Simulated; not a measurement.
# Si4Pd4La2Mn3ZnN, a composed functional: a self-consistent calculation at fixed positions

Program: an electronic-structure code (development build), plane waves with its own PAW datasets. The cell is a stack of two films. It was generated, and needn't be a real material.

## Input

Lengths are in Å, energies in eV and positions fractional. Keys for the starting density, mixing and convergence are left out.

```yaml
crystal:
  lattice:
    - [4.097651, -0.140351, -0.181061]
    - [-0.141926, 4.089265, 0.069595]
    - [-0.710156, 0.269934, 15.641846]
  atoms:
    - { symbol: Si, position: [0.623136, 0.995856, 0.465155] }
    - { symbol: Si, position: [0.137206, 0.941018, 0.048135] }
    - { symbol: Pd, position: [0.091939, 0.481106, 0.670927] }
    - { symbol: Pd, position: [0.097975, 0.936916, 0.556974] }
    - { symbol: Pd, position: [0.612252, 0.957445, 0.648852] }
    - { symbol: Pd, position: [0.554966, 0.441723, 0.554576] }
    - { symbol: La, position: [0.112949, 0.450473, 0.365741] }
    - { symbol: La, position: [0.610917, 0.431674, 0.141645] }
    - { symbol: Si, position: [0.590654, 0.905029, 0.290223] }
    - { symbol: Si, position: [0.058426, 0.014917, 0.213305] }
    - { symbol: Mn, position: [0.559457, 0.327695, 0.903224] }
    - { symbol: Mn, position: [0.523311, 0.797798, 0.789985] }
    - { symbol: Mn, position: [0.09921, 0.80491, 0.909963] }
    - { symbol: Zn, position: [0.999214, 0.308508, 0.800247] }
    - { symbol: "N", position: [0.489558, 0.784299, 0.91081] }
kpoints:
  mp_grid: { grid: [5, 5, 2], shift: [0.0, 0.5, 0.0] }
magnetization:
  spin_polarized: false
scf:
  occupations: { method: cold, width: 0.1544 }
  lower_state_search: "off"
hamiltonian:
  pseudopotentials: { kind: paw }
  xc: { exchange: r2scan, correlation: pbe }
basis:
  ecutwfc: 500
```

## Result

- Free energy: -58443.0284 eV per cell, -3896.2019 eV per atom (its zero depends on the PAW datasets)
- Energy extrapolated to zero smearing: -58443.0219 eV per cell
- Valence electrons: 172
- k-points at the start of the run: 26
- Spin: not polarised

Electrons near each atom are the smooth valence density's integral over a sphere (radii in Å: Si 1.40, Pd 1.40, La 1.40, Mn 1.40, Zn 1.40, N 1.02). The spheres may overlap, only waves up to 11 Å⁻¹ are summed, and the values aren't ionic charges.

| Atom | Electrons |
|---|---|
| Si 1 | 3.53 |
| Si 2 | 3.25 |
| Pd 3 | 17.50 |
| Pd 4 | 17.61 |
| Pd 5 | 17.65 |
| Pd 6 | 17.57 |
| La 7 | 8.26 |
| La 8 | 8.31 |
| Si 9 | 3.52 |
| Si 10 | 3.58 |
| Mn 11 | 14.59 |
| Mn 12 | 14.70 |
| Mn 13 | 15.49 |
| Zn 14 | 11.65 |
| N 15 | 5.24 |

Long-wave Fourier components of the smooth valence density, as its integral over the cell times exp(-iG·r), in electrons:

| h k l | d, Å | Re | Im |
|---|---|---|---|
| 0 0 1 | 15.590 | -16.6 | 61.0 |
| 0 0 2 | 7.795 | -0.15 | -8.39 |
| 0 0 3 | 5.197 | -9.11 | 37.5 |
| 0 1 0 | 4.081 | -4.98 | 6.82 |
| 1 0 0 | 4.078 | -8.25 | -2.91 |
| 1 0 -1 | 4.033 | -4.94 | 5.34 |
| 0 1 1 | 3.977 | -9.96 | 4.66 |
| 0 1 -1 | 3.919 | 6.88 | 0.24 |
| 0 0 4 | 3.897 | -28.8 | -5.32 |
| 1 0 1 | 3.864 | -3.57 | -3.23 |
| 1 0 -2 | 3.751 | -10.0 | -6.31 |
| 0 1 2 | 3.660 | 2.50 | -2.48 |
| 0 1 -2 | 3.572 | 6.74 | 3.69 |
| 1 0 2 | 3.490 | 2.74 | -3.07 |

This state isn't known to be the ground state.
